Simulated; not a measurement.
# Ni2O2, PBE +U: a self-consistent calculation at fixed positions

Program: an electronic-structure code (development build), plane waves with its own PAW datasets. The cell is a known structure type with other elements put in, at an estimated volume. It was generated, and needn't be a real material.

## Input

Lengths are in Å, energies in eV and positions fractional. Keys for the starting density, mixing and convergence are left out.

```yaml
crystal:
  lattice:
    - [4.21114051, 2.10557026, 2.10557026]
    - [2.10557026, 4.21114051, 2.10557026]
    - [2.10557026, 2.10557026, 4.21114051]
  atoms:
    - { symbol: Ni, position: [0.0, 0.0, 0.0], spin: 2.0 }
    - { symbol: Ni, position: [0.5, 0.5, 0.5], spin: -2.0 }
    - { symbol: O, position: [0.25, 0.25, 0.25] }
    - { symbol: O, position: [0.75, 0.75, 0.75] }
kpoints:
  mp_grid: { grid: [7, 7, 7], shift: [0.0, 0.0, 0.0] }
magnetization:
  spin_polarized: true
scf:
  occupations: { method: fermi_dirac, width: 0.0278 }
hamiltonian:
  pseudopotentials: { kind: paw }
  xc: pbe
  hubbard:
    projectors: all-electron-ortho-atomic
    sites: [{ species: Ni, l: d, u_eff: 2.59 }]
basis:
  ecutwfc: 420
```

## Result

- Free energy: -12810.7602 eV per cell, -3202.6900 eV per atom (its zero depends on the PAW datasets)
- Energy extrapolated to zero smearing: -12810.7602 eV per cell
- Valence electrons: 48
- k-points at the start of the run: 44
- Spin: collinear
- Total spin moment of the cell: about 0.0 μB

Electrons near each atom are the smooth valence density's integral over a sphere (radii in Å: Ni 1.38, O 0.95). The spheres may overlap, only waves up to 11 Å⁻¹ are summed, and the values aren't ionic charges. The spin moments are the program's own, from other spheres that don't overlap.

| Atom | Electrons | Spin moment, μB |
|---|---|---|
| Ni 1 | 17.55 | 1.55 |
| Ni 2 | 17.55 | -1.55 |
| O 3 | 5.67 | 0.00 |
| O 4 | 5.67 | 0.00 |

Long-wave Fourier components of the smooth valence density, as its integral over the cell times exp(-iG·r), in electrons:

| h k l | d, Å | Re | Im |
|---|---|---|---|
| 2 2 2 | 2.431 | 16.5 | 0.00 |
| 0 1 1 | 2.431 | 16.5 | 0.00 |
| 1 0 1 | 2.431 | 16.5 | 0.00 |
| 1 1 0 | 2.431 | 16.5 | 0.00 |
| 1 1 2 | 2.106 | 28.2 | 0.00 |
| 1 2 1 | 2.106 | 28.2 | 0.00 |
| 2 1 1 | 2.106 | 28.2 | 0.00 |
| 2 3 3 | 1.489 | 19.1 | 0.00 |
| 3 2 3 | 1.489 | 19.1 | 0.00 |
| 3 3 2 | 1.489 | 19.1 | 0.00 |
| 0 1 -1 | 1.489 | 19.1 | 0.00 |
| 1 0 -1 | 1.489 | 19.1 | 0.00 |
| 1 -1 0 | 1.489 | 19.1 | 0.00 |
| 3 3 4 | 1.270 | 10.1 | 0.00 |

This state isn't known to be the ground state.
